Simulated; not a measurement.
# Ir2Sn8Li2, a composed functional: a self-consistent calculation at fixed positions

Program: an electronic-structure code (development build), plane waves with its own PAW datasets. The cell is a slab in vacuum. It was generated, and needn't be a real material.

## Input

Lengths are in Å, energies in eV and positions fractional. Keys for the starting density, mixing and convergence are left out.

```yaml
crystal:
  lattice:
    - [7.305994, 0.0, 0.0]
    - [-1.394321, 7.228993, 0.0]
    - [0.0, 0.0, 21.0063592]
  atoms:
    - { symbol: Ir, position: [0.237464, 0.782586, 0.59536063] }
    - { symbol: Ir, position: [0.787439, 0.281237, 0.59403346] }
    - { symbol: Sn, position: [0.795722, 0.507541, 0.4849744] }
    - { symbol: Sn, position: [0.432715, 0.135775, 0.53911174] }
    - { symbol: Sn, position: [0.04414, 0.816297, 0.47932487] }
    - { symbol: Sn, position: [0.459151, 0.185522, 0.41381798] }
    - { symbol: Sn, position: [0.10693, 0.411139, 0.55725539] }
    - { symbol: Sn, position: [0.510332, 0.787525, 0.47481702] }
    - { symbol: Sn, position: [0.210741, 0.413944, 0.40463937] }
    - { symbol: Sn, position: [0.821697, 0.116712, 0.48654455] }
    - { symbol: Li, position: [0.514523, 0.532305, 0.59105127] }
    - { symbol: Li, position: [0.030105, 0.027706, 0.58597874] }
kpoints:
  mp_grid: { grid: [3, 3, 1], shift: [0.0, 0.5, 0.0] }
magnetization:
  spin_polarized: false
scf:
  occupations: { method: gaussian, width: 0.0641 }
  lower_state_search: "off"
hamiltonian:
  pseudopotentials: { kind: paw }
  xc: { exchange: { b88: 0.23, rpw86: 0.77 }, correlation: pbe }
efield:
  axis: 3
  dipole_correction: true
  amplitude: -0.007
basis:
  ecutwfc: 420
```

## Result

- Free energy: -72946.7446 eV per cell, -6078.8954 eV per atom (its zero depends on the PAW datasets)
- Energy extrapolated to zero smearing: -72946.7331 eV per cell
- Valence electrons: 152
- k-points at the start of the run: 5
- Spin: not polarised

Electrons near each atom are the smooth valence density's integral over a sphere (radii in Å: Ir 1.40, Sn 1.40, Li 1.40). The spheres may overlap, only waves up to 11 Å⁻¹ are summed, and the values aren't ionic charges.

| Atom | Electrons |
|---|---|
| Ir 1 | 15.68 |
| Ir 2 | 15.94 |
| Sn 3 | 12.33 |
| Sn 4 | 12.31 |
| Sn 5 | 12.26 |
| Sn 6 | 12.29 |
| Sn 7 | 12.39 |
| Sn 8 | 12.13 |
| Sn 9 | 12.12 |
| Sn 10 | 12.36 |
| Li 11 | 2.45 |
| Li 12 | 2.79 |

Long-wave Fourier components of the smooth valence density, as its integral over the cell times exp(-iG·r), in electrons:

| h k l | d, Å | Re | Im |
|---|---|---|---|
| 0 0 1 | 21.006 | -137 | 8.84 |
| 0 0 2 | 10.503 | 98.6 | -13.9 |
| 0 1 0 | 7.229 | -3.17 | -18.1 |
| 1 0 0 | 7.174 | 2.73 | -8.27 |
| 0 0 3 | 7.002 | -51.0 | 13.1 |
| 0 1 1 | 6.836 | -0.62 | 15.8 |
| 0 1 -1 | 6.836 | 3.91 | 13.7 |
| 1 0 1 | 6.789 | -4.99 | 12.2 |
| 1 0 -1 | 6.789 | -0.65 | -2.44 |
| 0 1 2 | 5.955 | 4.16 | -7.15 |
| 0 1 -2 | 5.955 | 0.31 | -4.89 |
| 1 0 2 | 5.924 | 5.27 | -8.16 |
| 1 0 -2 | 5.924 | 0.96 | 15.7 |
| 1 -1 0 | 5.656 | -35.9 | -4.08 |

This state isn't known to be the ground state.
